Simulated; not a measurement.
# In2Na2RbSbN3O6, PBE: a self-consistent calculation at fixed positions

Program: an electronic-structure code (development build), plane waves with its own PAW datasets. The cell is a stack of two films. It was generated, and needn't be a real material.

## Input

Lengths are in Å, energies in eV and positions fractional. Keys for the starting density, mixing and convergence are left out.

```yaml
crystal:
  lattice:
    - [5.144149, 0.023441, 0.02897]
    - [-0.023441, -5.173407, -0.038476]
    - [0.054084, 0.071832, 9.720267]
  atoms:
    - { symbol: In, position: [0.392776, 0.140157, 0.069713] }
    - { symbol: In, position: [0.359396, 0.622272, 0.269306] }
    - { symbol: Na, position: [0.865842, 0.614065, 0.10322] }
    - { symbol: Na, position: [0.860436, 0.147504, 0.256822] }
    - { symbol: Rb, position: [0.057284, 0.57083, 0.767116] }
    - { symbol: Sb, position: [0.59032, 0.072427, 0.461305] }
    - { symbol: "N", position: [0.577029, 0.554537, 0.45888] }
    - { symbol: "N", position: [0.061868, 0.088708, 0.457681] }
    - { symbol: "N", position: [0.574341, 0.075052, 0.762508] }
    - { symbol: O, position: [0.327115, 0.544756, 0.44381] }
    - { symbol: O, position: [0.834531, 0.600316, 0.456673] }
    - { symbol: O, position: [0.069029, 0.080503, 0.88221] }
    - { symbol: O, position: [0.066038, 0.080861, 0.603282] }
    - { symbol: O, position: [0.578498, 0.81524, 0.764855] }
    - { symbol: O, position: [0.590144, 0.350971, 0.75914] }
kpoints:
  mp_grid: { grid: [4, 4, 2], shift: [0.0, 0.0, 0.0] }
magnetization:
  spin_polarized: false
scf:
  occupations: { method: fermi_dirac }
  lower_state_search: "off"
hamiltonian:
  pseudopotentials: { kind: paw }
  xc: pbe
basis:
  ecutwfc: 420
```

## Result

- Free energy: -28452.2940 eV per cell, -1896.8196 eV per atom (its zero depends on the PAW datasets)
- Energy extrapolated to zero smearing: -28452.1194 eV per cell
- Valence electrons: 119
- k-points at the start of the run: 20
- Spin: not polarised

Electrons near each atom are the smooth valence density's integral over a sphere (radii in Å: In 1.40, Na 1.40, Rb 1.40, Sb 1.40, N 1.02, O 0.95). The spheres may overlap, only waves up to 11 Å⁻¹ are summed, and the values aren't ionic charges.

| Atom | Electrons |
|---|---|
| In 1 | 11.30 |
| In 2 | 12.16 |
| Na 3 | 8.26 |
| Na 4 | 8.56 |
| Rb 5 | 7.50 |
| Sb 6 | 12.96 |
| N 7 | 5.70 |
| N 8 | 4.80 |
| N 9 | 5.09 |
| O 10 | 6.06 |
| O 11 | 5.70 |
| O 12 | 5.35 |
| O 13 | 5.59 |
| O 14 | 5.64 |
| O 15 | 5.53 |

Long-wave Fourier components of the smooth valence density, as its integral over the cell times exp(-iG·r), in electrons:

| h k l | d, Å | Re | Im |
|---|---|---|---|
| 0 0 1 | 9.719 | -16.1 | -8.36 |
| 0 1 0 | 5.173 | 5.35 | -7.28 |
| 1 0 0 | 5.144 | -11.0 | 4.33 |
| 0 0 2 | 4.859 | -1.77 | 7.71 |
| 0 1 -1 | 4.595 | -1.91 | -8.35 |
| 1 0 1 | 4.567 | 4.03 | -2.87 |
| 0 1 1 | 4.539 | 2.80 | 4.93 |
| 1 0 -1 | 4.526 | 7.64 | -10.0 |
| 1 -1 0 | 3.664 | -2.30 | 1.28 |
| 1 1 0 | 3.631 | -0.60 | 3.60 |
| 0 1 -2 | 3.568 | 10.5 | -5.22 |
| 1 0 2 | 3.552 | -1.27 | -5.23 |
| 0 1 2 | 3.516 | 6.77 | -7.11 |
| 1 0 -2 | 3.513 | -0.51 | 3.54 |

This state isn't known to be the ground state.
